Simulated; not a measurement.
# Li4Y4O8, PBE: a self-consistent calculation at fixed positions

Program: an electronic-structure code (development build), plane waves with its own PAW datasets. The cell is a slab in vacuum. It was generated, and needn't be a real material.

## Input

Lengths are in Å, energies in eV and positions fractional. Keys for the starting density, mixing and convergence are left out.

```yaml
crystal:
  lattice:
    - [6.132608, 0.0, 0.0]
    - [-0.1152, -6.218254, 0.0]
    - [0.0, 0.0, 13.816432]
  atoms:
    - { symbol: Li, position: [0.058498, 0.3671, 0.153332] }
    - { symbol: Li, position: [0.311627, 0.873049, 0.347066] }
    - { symbol: Li, position: [0.554954, 0.629899, 0.153799] }
    - { symbol: Li, position: [0.811543, 0.12679, 0.349735] }
    - { symbol: "Y", position: [0.050579, 0.877012, 0.152369] }
    - { symbol: "Y", position: [0.302778, 0.371407, 0.346714] }
    - { symbol: "Y", position: [0.555955, 0.131197, 0.155577] }
    - { symbol: "Y", position: [0.811962, 0.626725, 0.35052] }
    - { symbol: O, position: [0.707997, 0.851757, 0.23371] }
    - { symbol: O, position: [0.655373, 0.351775, 0.275656] }
    - { symbol: O, position: [0.905266, 0.15183, 0.077686] }
    - { symbol: O, position: [0.95697, 0.646266, 0.035562] }
    - { symbol: O, position: [0.381402, 0.895081, 0.057628] }
    - { symbol: O, position: [0.477734, 0.400986, 0.060009] }
    - { symbol: O, position: [0.226332, 0.104883, 0.254529] }
    - { symbol: O, position: [0.139941, 0.598749, 0.255558] }
kpoints:
  mp_grid: { grid: [3, 3, 1], shift: [0.5, 0.0, 0.0] }
magnetization:
  spin_polarized: false
scf:
  occupations: { method: fermi_dirac }
  lower_state_search: "off"
hamiltonian:
  pseudopotentials: { kind: paw }
  xc: pbe
basis:
  ecutwfc: 420
```

## Result

- Free energy: -20759.3322 eV per cell, -1297.4583 eV per atom (its zero depends on the PAW datasets)
- Energy extrapolated to zero smearing: -20759.0534 eV per cell
- Valence electrons: 104
- k-points at the start of the run: 5
- Spin: not polarised

Electrons near each atom are the smooth valence density's integral over a sphere (radii in Å: Li 1.40, Y 1.40, O 0.95). The spheres may overlap, only waves up to 11 Å⁻¹ are summed, and the values aren't ionic charges.

| Atom | Electrons |
|---|---|
| Li 1 | 3.02 |
| Li 2 | 2.77 |
| Li 3 | 3.04 |
| Li 4 | 2.75 |
| Y 5 | 9.09 |
| Y 6 | 9.02 |
| Y 7 | 9.10 |
| Y 8 | 8.91 |
| O 9 | 5.66 |
| O 10 | 5.68 |
| O 11 | 5.51 |
| O 12 | 5.30 |
| O 13 | 5.42 |
| O 14 | 5.39 |
| O 15 | 5.69 |
| O 16 | 5.66 |

Long-wave Fourier components of the smooth valence density, as its integral over the cell times exp(-iG·r), in electrons:

| h k l | d, Å | Re | Im |
|---|---|---|---|
| 0 0 1 | 13.816 | 21.7 | -75.5 |
| 0 0 2 | 6.908 | -21.5 | -13.4 |
| 0 1 0 | 6.218 | -0.16 | -0.58 |
| 1 0 0 | 6.132 | 0.73 | 0.28 |
| 0 1 1 | 5.670 | 8.20 | 0.55 |
| 0 1 -1 | 5.670 | 11.8 | 2.26 |
| 1 0 1 | 5.604 | 0.60 | 0.11 |
| 1 0 -1 | 5.604 | 0.14 | 0.11 |
| 0 1 2 | 4.622 | -1.31 | -14.7 |
| 0 1 -2 | 4.622 | -1.67 | 19.0 |
| 0 0 3 | 4.606 | 11.4 | -7.49 |
| 1 0 2 | 4.586 | 1.25 | 0.27 |
| 1 0 -2 | 4.586 | -0.01 | -0.13 |
| 1 -1 0 | 4.407 | 2.31 | -14.7 |

This state isn't known to be the ground state.
